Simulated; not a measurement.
# O5PtNa2H6, LDA: a self-consistent calculation at fixed positions

Program: an electronic-structure code (development build), plane waves with its own PAW datasets. The cell is a crystal's, with a point defect. It was generated, and needn't be a real material.

## Input

Lengths are in Å, energies in eV and positions fractional. Keys for the starting density, mixing and convergence are left out.

```yaml
crystal:
  lattice:
    - [2.907533, 4.997253, -0.040678]
    - [-2.960326, 5.027733, 0.03299]
    - [-0.060074, -0.003619, 4.82697]
  atoms:
    - { symbol: O, position: [0.308225, 0.706017, 0.246241] }
    - { symbol: O, position: [0.968518, 0.303609, 0.235259] }
    - { symbol: O, position: [0.747442, 0.978773, 0.27347] }
    - { symbol: O, position: [0.718162, 0.28099, 0.756285] }
    - { symbol: O, position: [0.036187, 0.706287, 0.767272] }
    - { symbol: Pt, position: [0.992178, 0.999444, 0.013466] }
    - { symbol: Na, position: [0.316368, 0.352414, 0.995524] }
    - { symbol: Na, position: [0.680061, 0.656951, 0.987063] }
    - { symbol: H, position: [0.358772, 0.79572, 0.414886] }
    - { symbol: H, position: [0.859307, 0.341398, 0.403248] }
    - { symbol: H, position: [0.808703, 0.833592, 0.394415] }
    - { symbol: H, position: [0.64641, 0.200127, 0.593514] }
    - { symbol: H, position: [0.153514, 0.641897, 0.589623] }
    - { symbol: H, position: [0.204296, 0.154576, 0.58325] }
kpoints:
  mp_grid: { grid: [4, 4, 4], shift: [0.0, 0.0, 0.0] }
magnetization:
  spin_polarized: false
scf:
  occupations: { method: gaussian, width: 0.0148 }
  lower_state_search: "off"
hamiltonian:
  pseudopotentials: { kind: paw }
  xc: lda
basis:
  ecutwfc: 420
```

## Result

- Free energy: -18046.0324 eV per cell, -1289.0023 eV per atom (its zero depends on the PAW datasets)
- Energy extrapolated to zero smearing: -18046.0324 eV per cell
- Valence electrons: 72
- k-points at the start of the run: 36
- Spin: not polarised

Electrons near each atom are the smooth valence density's integral over a sphere (radii in Å: O 0.95, Pt 1.40, Na 1.40, H 0.66). The spheres may overlap, only waves up to 11 Å⁻¹ are summed, and the values aren't ionic charges.

| Atom | Electrons |
|---|---|
| O 1 | 5.68 |
| O 2 | 5.77 |
| O 3 | 5.86 |
| O 4 | 5.70 |
| O 5 | 5.76 |
| Pt 6 | 17.27 |
| Na 7 | 8.42 |
| Na 8 | 8.41 |
| H 9 | 0.79 |
| H 10 | 0.98 |
| H 11 | 1.14 |
| H 12 | 0.77 |
| H 13 | 0.84 |
| H 14 | 0.46 |

Long-wave Fourier components of the smooth valence density, as its integral over the cell times exp(-iG·r), in electrons:

| h k l | d, Å | Re | Im |
|---|---|---|---|
| 0 1 0 | 5.086 | 5.66 | 0.88 |
| 1 0 0 | 5.040 | 16.2 | 6.00 |
| 1 1 0 | 5.012 | 16.1 | 5.81 |
| 0 0 1 | 4.826 | 26.8 | -5.71 |
| 0 1 1 | 3.538 | 3.70 | -5.23 |
| 1 0 -1 | 3.525 | 8.69 | 0.51 |
| 1 1 -1 | 3.479 | 10.5 | 0.40 |
| 1 1 1 | 3.474 | -0.55 | 0.01 |
| 0 1 -1 | 3.465 | 1.12 | 5.82 |
| 1 0 1 | 3.447 | 4.57 | -0.46 |
| 1 -1 0 | 2.933 | 11.2 | 6.17 |
| 1 2 0 | 2.917 | 11.4 | 4.69 |
| 2 1 0 | 2.890 | 16.0 | 0.55 |
| 0 2 0 | 2.543 | -5.86 | 1.03 |

This state isn't known to be the ground state.
